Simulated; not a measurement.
# C2H4, BLYP: a self-consistent calculation at fixed positions

Program: an electronic-structure code (development build), plane waves with its own PAW datasets. The system is an isolated atom, molecule or cluster in a periodic box.

## Input

Lengths are in Å, energies in eV and positions fractional. Keys for the starting density, mixing and convergence are left out.

```yaml
crystal:
  lattice:
    - [12.813558, 0.0, 0.0]
    - [0.0, 11.078469, 0.0]
    - [0.0, 0.0, 13.1135]
  atoms:
    - { symbol: C, position: [0.47849437, 0.499194212, 0.540963501] }
    - { symbol: C, position: [0.523677133, 0.49413939, 0.462357886] }
    - { symbol: H, position: [0.396436893, 0.5414739, 0.53883208] }
    - { symbol: H, position: [0.514485596, 0.475871591, 0.612630695] }
    - { symbol: H, position: [0.495076457, 0.515014183, 0.387369305] }
    - { symbol: H, position: [0.603563107, 0.4585261, 0.459519456] }
kpoints:
  mp_grid: { grid: [1, 1, 1], shift: [0.0, 0.0, 0.0] }
magnetization:
  spin_polarized: false
scf:
  occupations: { method: fixed }
  lower_state_search: "off"
hamiltonian:
  pseudopotentials: { kind: paw }
  xc: blyp
basis:
  ecutwfc: 420
```

## Result

- Free energy: -566.4799 eV per cell, -94.4133 eV per atom (its zero depends on the PAW datasets)
- Valence electrons: 12
- k-points at the start of the run: 1
- Spin: not polarised

Electrons near each atom are the smooth valence density's integral over a sphere (radii in Å: C 1.06, H 0.66). The spheres may overlap, only waves up to 11 Å⁻¹ are summed, and the values aren't ionic charges.

| Atom | Electrons |
|---|---|
| C 1 | 4.87 |
| C 2 | 4.93 |
| H 3 | 0.81 |
| H 4 | 0.89 |
| H 5 | 0.89 |
| H 6 | 0.87 |

Long-wave Fourier components of the smooth valence density, as its integral over the cell times exp(-iG·r), in electrons:

| h k l | d, Å | Re | Im |
|---|---|---|---|
| 0 0 1 | 13.114 | -10.9 | 0.07 |
| 1 0 0 | 12.814 | -11.2 | 0.10 |
| 0 1 0 | 11.079 | -11.4 | -0.22 |
| 1 0 1 | 9.165 | 10.7 | -0.16 |
| 1 0 -1 | 9.165 | 9.72 | -0.02 |
| 0 1 1 | 8.463 | 10.4 | 0.13 |
| 0 1 -1 | 8.463 | 10.4 | 0.26 |
| 1 1 0 | 8.380 | 11.0 | 0.11 |
| 1 -1 0 | 8.380 | 10.4 | -0.31 |
| 1 1 1 | 7.062 | -10.5 | -0.04 |
| 1 1 -1 | 7.062 | -9.53 | -0.16 |
| 1 -1 1 | 7.062 | -9.90 | 0.34 |
| 1 -1 -1 | 7.062 | -9.02 | 0.21 |
| 0 0 2 | 6.557 | 8.24 | -0.12 |

This state isn't known to be the ground state.
